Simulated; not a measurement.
# Mn4V4As4, PBE: a self-consistent calculation at fixed positions

Program: an electronic-structure code (development build), plane waves with its own PAW datasets. The cell is strained, with displaced atoms. It was generated, and needn't be a real material.

## Input

Lengths are in Å, energies in eV and positions fractional. Keys for the starting density, mixing and convergence are left out.

```yaml
crystal:
  lattice:
    - [7.212568, 0.11576, 0.059514]
    - [0.05788, 3.665795, 0.015]
    - [0.051831, 0.026126, 6.364179]
  atoms:
    - { symbol: Mn, position: [0.002648, 0.498292, 0.355774] }
    - { symbol: Mn, position: [0.496226, 0.523777, 0.326742] }
    - { symbol: Mn, position: [0.26705, 0.99107, 0.650732] }
    - { symbol: Mn, position: [0.74098, 0.01177, 0.658187] }
    - { symbol: V, position: [0.011681, 0.983683, 0.992558] }
    - { symbol: V, position: [0.50002, 0.954153, 0.995046] }
    - { symbol: V, position: [0.243669, 0.506954, 0.994249] }
    - { symbol: V, position: [0.753734, 0.480077, 0.985964] }
    - { symbol: As, position: [0.996926, 0.533126, 0.72136] }
    - { symbol: As, position: [0.497376, 0.474643, 0.725128] }
    - { symbol: As, position: [0.249024, 0.970875, 0.242657] }
    - { symbol: As, position: [0.746819, 0.00922, 0.254977] }
kpoints:
  mp_grid: { grid: [3, 5, 3], shift: [0.0, 0.0, 0.5] }
magnetization:
  spin_polarized: false
scf:
  occupations: { method: fermi_dirac }
  lower_state_search: "off"
hamiltonian:
  pseudopotentials: { kind: paw }
  xc: pbe
basis:
  ecutwfc: 420
```

## Result

- Free energy: -46669.8010 eV per cell, -3889.1501 eV per atom (its zero depends on the PAW datasets)
- Energy extrapolated to zero smearing: -46669.5474 eV per cell
- Valence electrons: 172
- k-points at the start of the run: 23
- Spin: not polarised

Electrons near each atom are the smooth valence density's integral over a sphere (radii in Å: Mn 1.40, V 1.40, As 1.40). The spheres may overlap, only waves up to 11 Å⁻¹ are summed, and the values aren't ionic charges.

| Atom | Electrons |
|---|---|
| Mn 1 | 14.49 |
| Mn 2 | 14.54 |
| Mn 3 | 14.50 |
| Mn 4 | 14.55 |
| V 5 | 12.76 |
| V 6 | 12.77 |
| V 7 | 12.83 |
| V 8 | 12.68 |
| As 9 | 14.59 |
| As 10 | 14.60 |
| As 11 | 14.69 |
| As 12 | 14.49 |

Long-wave Fourier components of the smooth valence density, as its integral over the cell times exp(-iG·r), in electrons:

| h k l | d, Å | Re | Im |
|---|---|---|---|
| 1 0 0 | 7.209 | -1.75 | -1.34 |
| 0 0 1 | 6.363 | 11.9 | 1.68 |
| 1 0 1 | 4.809 | -1.80 | -1.20 |
| 1 0 -1 | 4.733 | 0.95 | -0.95 |
| 0 1 0 | 3.664 | -0.10 | 6.32 |
| 2 0 0 | 3.605 | 0.24 | -0.18 |
| 1 1 0 | 3.309 | 3.33 | 0.49 |
| 1 -1 0 | 3.225 | -7.73 | -0.46 |
| 0 1 1 | 3.186 | 5.06 | -3.38 |
| 0 0 2 | 3.182 | -22.3 | -4.44 |
| 0 1 -1 | 3.165 | 0.41 | 7.55 |
| 2 0 1 | 3.158 | -5.23 | 2.86 |
| 2 0 -1 | 3.115 | -1.41 | -7.56 |
| 1 1 1 | 2.954 | -0.92 | -5.67 |

This state isn't known to be the ground state.
